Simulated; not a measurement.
# Pt2ReO6Mg, r2SCAN0: a self-consistent calculation at fixed positions

Program: an electronic-structure code (development build), plane waves with its own PAW datasets. The cell is a known structure type with other elements put in, at an estimated volume. It was generated, and needn't be a real material.

## Input

Lengths are in Å, energies in eV and positions fractional. Keys for the starting density, mixing and convergence are left out.

```yaml
crystal:
  lattice:
    - [0.0, 3.528827, 3.528827]
    - [3.528827, 0.0, 3.528827]
    - [3.528827, 3.528827, 0.0]
  atoms:
    - { symbol: Pt, position: [0.25, 0.25, 0.25] }
    - { symbol: Pt, position: [0.75, 0.75, 0.75] }
    - { symbol: Re, position: [0.0, 0.0, 0.0] }
    - { symbol: O, position: [0.7575, 0.2425, 0.2425] }
    - { symbol: O, position: [0.2425, 0.7575, 0.2425] }
    - { symbol: O, position: [0.2425, 0.7575, 0.7575] }
    - { symbol: O, position: [0.7575, 0.2425, 0.7575] }
    - { symbol: O, position: [0.2425, 0.2425, 0.7575] }
    - { symbol: O, position: [0.7575, 0.7575, 0.2425] }
    - { symbol: Mg, position: [0.5, 0.5, 0.5] }
kpoints:
  mp_grid: { grid: [3, 3, 3], shift: [0, 0, 0] }
magnetization:
  spin_polarized: false
scf:
  occupations: { method: fermi_dirac, width: 0.1291 }
hamiltonian:
  pseudopotentials: { kind: paw }
  xc: r2scan0
basis:
  ecutwfc: 500
```

## Result

The hybrid ran on the mesh above. Its free energy and density were then corrected to a 5×5×5 mesh, by adding the change that an r2SCAN run showed between the two meshes.

- Free energy: -41260.8771 eV per cell, -4126.0877 eV per atom (its zero depends on the PAW datasets)
- Valence electrons: 97
- k-points at the start of the run: 4
- Spin: not polarised

Electrons near each atom are the smooth valence density's integral over a sphere (radii in Å: Pt 1.40, Re 1.40, O 0.95, Mg 1.40). The spheres may overlap, only waves up to 11 Å⁻¹ are summed, and the values aren't ionic charges.

| Atom | Electrons |
|---|---|
| Pt 1 | 16.74 |
| Pt 2 | 16.74 |
| Re 3 | 17.88 |
| O 4 | 6.04 |
| O 5 | 6.04 |
| O 6 | 6.04 |
| O 7 | 6.04 |
| O 8 | 6.04 |
| O 9 | 6.04 |
| Mg 10 | 12.25 |

Long-wave Fourier components of the smooth valence density, as its integral over the cell times exp(-iG·r), in electrons:

| h k l | d, Å | Re | Im |
|---|---|---|---|
| 0 1 0 | 4.075 | 3.58 | 0.00 |
| 1 0 0 | 4.075 | 3.58 | 0.00 |
| 0 0 1 | 4.075 | 3.58 | 0.00 |
| 1 1 1 | 4.075 | 3.58 | 0.00 |
| 1 1 0 | 3.529 | 2.00 | 0.00 |
| 0 1 1 | 3.529 | 2.00 | 0.00 |
| 1 0 1 | 3.529 | 2.00 | 0.00 |
| 0 1 -1 | 2.495 | 23.2 | 0.00 |
| 1 0 -1 | 2.495 | 23.2 | 0.00 |
| 1 2 1 | 2.495 | 23.2 | 0.00 |
| 1 -1 0 | 2.495 | 23.2 | 0.00 |
| 2 1 1 | 2.495 | 23.2 | 0.00 |
| 1 1 2 | 2.495 | 23.2 | 0.00 |
| 0 2 1 | 2.128 | -1.27 | 0.00 |

This state isn't known to be the ground state.
